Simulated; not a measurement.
# V2F2Cl2, r2SCAN0: a self-consistent calculation at fixed positions

Program: an electronic-structure code (development build), plane waves with its own PAW datasets. The cell is a known structure type with other elements put in, at an estimated volume. It was generated, and needn't be a real material.

## Input

Lengths are in Å, energies in eV and positions fractional. Keys for the starting density, mixing and convergence are left out.

```yaml
crystal:
  lattice:
    - [3.69186339, 0.0, 0.0]
    - [0.0, 3.69186339, 0.0]
    - [0.0, 0.0, 6.22594323]
  atoms:
    - { symbol: V, position: [0.25, 0.25, 0.2015], spin: 2.0 }
    - { symbol: V, position: [0.75, 0.75, 0.7985], spin: 2.0 }
    - { symbol: F, position: [0.75, 0.25, 0.0] }
    - { symbol: F, position: [0.25, 0.75, 0.0] }
    - { symbol: Cl, position: [0.25, 0.25, 0.6429] }
    - { symbol: Cl, position: [0.75, 0.75, 0.3571] }
kpoints:
  mp_grid: { grid: [5, 5, 3], shift: [0, 0, 0] }
magnetization:
  spin_polarized: true
scf:
  occupations: { method: fermi_dirac }
hamiltonian:
  pseudopotentials: { kind: paw }
  xc: r2scan0
total_charge: 1
basis:
  ecutwfc: 500
```

## Result

- Free energy: -9632.3507 eV per cell, -1605.3918 eV per atom (its zero depends on the PAW datasets)
- Energy extrapolated to zero smearing: -9632.3497 eV per cell
- Valence electrons: 53
- k-points at the start of the run: 12
- Spin: collinear
- Total spin moment of the cell: about 5.0 μB

Electrons near each atom are the smooth valence density's integral over a sphere (radii in Å: V 1.40, F 0.96, Cl 1.28). The spheres may overlap, only waves up to 11 Å⁻¹ are summed, and the values aren't ionic charges. The spin moments are the program's own, from other spheres that don't overlap.

| Atom | Electrons | Spin moment, μB |
|---|---|---|
| V 1 | 11.37 | 2.12 |
| V 2 | 11.37 | 2.12 |
| F 3 | 6.75 | -0.02 |
| F 4 | 6.75 | -0.02 |
| Cl 5 | 6.25 | 0.04 |
| Cl 6 | 6.25 | 0.04 |

Long-wave Fourier components of the smooth valence density, as its integral over the cell times exp(-iG·r), in electrons:

| h k l | d, Å | Re | Im |
|---|---|---|---|
| 0 0 1 | 6.226 | 12.5 | 0.00 |
| 0 1 1 | 3.175 | -10.2 | 0.00 |
| 0 1 -1 | 3.175 | 10.1 | 0.00 |
| 1 0 1 | 3.175 | -10.2 | 0.00 |
| 1 0 -1 | 3.175 | 10.1 | 0.00 |
| 0 0 2 | 3.113 | -4.20 | 0.00 |
| 1 1 0 | 2.611 | -10.3 | 0.00 |
| 1 -1 0 | 2.611 | 10.3 | 0.00 |
| 1 1 1 | 2.408 | 8.32 | 0.00 |
| 1 1 -1 | 2.408 | 8.27 | 0.00 |
| 1 -1 1 | 2.408 | -8.31 | 0.00 |
| 1 -1 -1 | 2.408 | -8.31 | 0.00 |
| 0 1 2 | 2.380 | -12.3 | 0.00 |
| 0 1 -2 | 2.380 | 12.3 | 0.00 |

This state isn't known to be the ground state. A hybrid can settle in a wrong state on a partly filled d or f shell, so these values are doubtful.
